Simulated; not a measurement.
# ScAg, a composed functional: a self-consistent calculation at fixed positions

Program: an electronic-structure code (development build), plane waves with its own PAW datasets. The cell is a known structure type with other elements put in, at an estimated volume. It was generated, and needn't be a real material.

## Input

Lengths are in Å, energies in eV and positions fractional. Keys for the starting density, mixing and convergence are left out.

```yaml
crystal:
  lattice:
    - [3.47075, 0.0, 0.0]
    - [0.0, 3.47075, 0.0]
    - [0.0, 0.0, 3.47075]
  atoms:
    - { symbol: Sc, position: [0.5, 0.5, 0.5] }
    - { symbol: Ag, position: [0.0, 0.0, 0.0] }
kpoints:
  mp_grid: { grid: [3, 3, 3], shift: [0, 0, 0] }
magnetization:
  spin_polarized: false
scf:
  occupations: { method: fermi_dirac, width: 0.0724 }
hamiltonian:
  pseudopotentials: { kind: paw }
  xc:
    exchange: hjs_pbesol
    correlation: pbesol
    exx: { coeff: 0.271, omega: 0.294 }
basis:
  ecutwfc: 420
```

## Result

The hybrid ran on the mesh above. Its free energy and density were then corrected to a 5×5×5 mesh, by adding the change that a PBEsol run showed between the two meshes.

- Free energy: -9665.4517 eV per cell, -4832.7259 eV per atom (its zero depends on the PAW datasets)
- Valence electrons: 30
- k-points at the start of the run: 4
- Spin: not polarised

Electrons near each atom are the smooth valence density's integral over a sphere (radii in Å: Sc 1.40, Ag 1.40). The spheres may overlap, only waves up to 11 Å⁻¹ are summed, and the values aren't ionic charges.

| Atom | Electrons |
|---|---|
| Sc 1 | 9.33 |
| Ag 2 | 18.17 |

Long-wave Fourier components of the smooth valence density, as its integral over the cell times exp(-iG·r), in electrons:

| h k l | d, Å | Re | Im |
|---|---|---|---|
| 0 0 1 | 3.471 | 6.97 | 0.00 |
| 0 1 0 | 3.471 | 6.97 | 0.00 |
| 1 0 0 | 3.471 | 6.97 | 0.00 |
| 0 1 1 | 2.454 | 15.7 | 0.00 |
| 0 1 -1 | 2.454 | 15.7 | 0.00 |
| 1 0 1 | 2.454 | 15.7 | 0.00 |
| 1 0 -1 | 2.454 | 15.7 | 0.00 |
| 1 1 0 | 2.454 | 15.7 | 0.00 |
| 1 -1 0 | 2.454 | 15.7 | 0.00 |
| 1 1 1 | 2.004 | 4.18 | 0.00 |
| 1 1 -1 | 2.004 | 4.18 | 0.00 |
| 1 -1 1 | 2.004 | 4.18 | 0.00 |
| 1 -1 -1 | 2.004 | 4.18 | 0.00 |
| 0 0 2 | 1.735 | 9.91 | 0.00 |

This state isn't known to be the ground state.
